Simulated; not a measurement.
# Pb2Ti2O6, r2SCAN +U: a self-consistent calculation at fixed positions

Program: an electronic-structure code (development build), plane waves with its own PAW datasets. The cell matches entry 2107533 of the Crystallography Open Database, at 1.002 times its volume per atom.

## Input

Lengths are in Å, energies in eV and positions fractional. Keys for the starting density, mixing and convergence are left out.

```yaml
crystal:
  lattice:
    - [3.97341896, 3.97341896, 0.0]
    - [3.97341896, -3.97341896, 0.0]
    - [0.0, 0.0, 3.97341896]
  atoms:
    - { symbol: Pb, position: [0.0, 0.0, 0.0] }
    - { symbol: Pb, position: [0.5, 0.5, 0.0] }
    - { symbol: Ti, position: [0.0, 0.5, 0.5] }
    - { symbol: Ti, position: [0.5, 0.0, 0.5] }
    - { symbol: O, position: [0.25, 0.75, 0.5] }
    - { symbol: O, position: [0.75, 0.25, 0.5] }
    - { symbol: O, position: [0.25, 0.25, 0.5] }
    - { symbol: O, position: [0.75, 0.75, 0.5] }
    - { symbol: O, position: [0.0, 0.5, 0.0] }
    - { symbol: O, position: [0.5, 0.0, 0.0] }
kpoints:
  mp_grid: { grid: [3, 3, 5], shift: [0.0, 0.0, 0.5] }
magnetization:
  spin_polarized: true
scf:
  occupations: { method: gaussian, width: 0.0192 }
hamiltonian:
  pseudopotentials: { kind: paw }
  xc: r2scan
  hubbard:
    projectors: all-electron-ortho-atomic
    sites: [{ species: Ti, l: d, u_eff: 5.24 }]
basis:
  ecutwfc: 500
```

## Result

- Free energy: -32262.9634 eV per cell, -3226.2963 eV per atom (its zero depends on the PAW datasets)
- Energy extrapolated to zero smearing: -32262.9634 eV per cell
- Valence electrons: 88
- k-points at the start of the run: 9
- Spin: collinear, with every site's spin moment under 0.01 μB

Electrons near each atom are the smooth valence density's integral over a sphere (radii in Å: Pb 1.40, Ti 1.40, O 0.95). The spheres may overlap, only waves up to 11 Å⁻¹ are summed, and the values aren't ionic charges.

| Atom | Electrons |
|---|---|
| Pb 1 | 11.76 |
| Pb 2 | 11.76 |
| Ti 3 | 11.56 |
| Ti 4 | 11.56 |
| O 5 | 5.75 |
| O 6 | 5.75 |
| O 7 | 5.75 |
| O 8 | 5.75 |
| O 9 | 5.75 |
| O 10 | 5.75 |

Long-wave Fourier components of the smooth valence density, as its integral over the cell times exp(-iG·r), in electrons:

| h k l | d, Å | Re | Im |
|---|---|---|---|
| 1 -1 0 | 3.973 | -8.51 | 0.00 |
| 0 0 1 | 3.973 | -8.52 | 0.00 |
| 1 1 0 | 3.973 | -8.51 | 0.00 |
| 0 2 0 | 2.810 | 18.5 | 0.00 |
| 1 -1 1 | 2.810 | 18.5 | 0.00 |
| 1 -1 -1 | 2.810 | 18.5 | 0.00 |
| 1 1 1 | 2.810 | 18.5 | 0.00 |
| 1 1 -1 | 2.810 | 18.5 | 0.00 |
| 2 0 0 | 2.810 | 18.5 | 0.00 |
| 0 2 1 | 2.294 | 21.5 | 0.00 |
| 0 2 -1 | 2.294 | 21.5 | 0.00 |
| 2 0 1 | 2.294 | 21.5 | 0.00 |
| 2 0 -1 | 2.294 | 21.5 | 0.00 |
| 2 -2 0 | 1.987 | 36.1 | 0.00 |

This state isn't known to be the ground state.
